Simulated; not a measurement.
# TaH, LDA: a self-consistent calculation at fixed positions

Program: an electronic-structure code (development build), plane waves with its own PAW datasets. The cell is a known structure type with other elements put in, at an estimated volume. It was generated, and needn't be a real material.

## Input

Lengths are in Å, energies in eV and positions fractional. Keys for the starting density, mixing and convergence are left out.

```yaml
crystal:
  lattice:
    - [0.0, 2.179958, 2.179958]
    - [2.179958, 0.0, 2.179958]
    - [2.179958, 2.179958, 0.0]
  atoms:
    - { symbol: Ta, position: [0.0, 0.0, 0.0] }
    - { symbol: H, position: [0.5, 0.5, 0.5] }
kpoints:
  mp_grid: { grid: [7, 7, 7], shift: [0.0, 0.0, 0.0] }
magnetization:
  spin_polarized: false
scf:
  occupations: { method: methfessel_paxton, width: 0.1925 }
  lower_state_search: "off"
hamiltonian:
  pseudopotentials: { kind: paw }
  xc: lda
basis:
  ecutwfc: 420
```

## Result

- Free energy: -9698.4288 eV per cell, -4849.2144 eV per atom (its zero depends on the PAW datasets)
- Energy extrapolated to zero smearing: -9698.4288 eV per cell
- Valence electrons: 14
- k-points at the start of the run: 20
- Spin: not polarised

Electrons near each atom are the smooth valence density's integral over a sphere (radii in Å: Ta 1.40, H 0.66). The spheres may overlap, only waves up to 11 Å⁻¹ are summed, and the values aren't ionic charges.

| Atom | Electrons |
|---|---|
| Ta 1 | 11.29 |
| H 2 | 0.66 |

Long-wave Fourier components of the smooth valence density, as its integral over the cell times exp(-iG·r), in electrons:

| h k l | d, Å | Re | Im |
|---|---|---|---|
| 0 0 1 | 2.517 | 4.65 | 0.00 |
| 0 1 0 | 2.517 | 4.65 | 0.00 |
| 1 0 0 | 2.517 | 4.65 | 0.00 |
| 1 1 1 | 2.517 | 4.65 | 0.00 |
| 0 1 1 | 2.180 | 4.44 | 0.00 |
| 1 0 1 | 2.180 | 4.44 | 0.00 |
| 1 1 0 | 2.180 | 4.44 | 0.00 |
| 0 1 -1 | 1.542 | 2.02 | 0.00 |
| 1 0 -1 | 1.542 | 2.02 | 0.00 |
| 1 1 2 | 1.542 | 2.02 | 0.00 |
| 1 2 1 | 1.542 | 2.02 | 0.00 |
| 1 -1 0 | 1.542 | 2.02 | 0.00 |
| 2 1 1 | 1.542 | 2.02 | 0.00 |
| 0 1 2 | 1.315 | 0.67 | 0.00 |

This state isn't known to be the ground state.
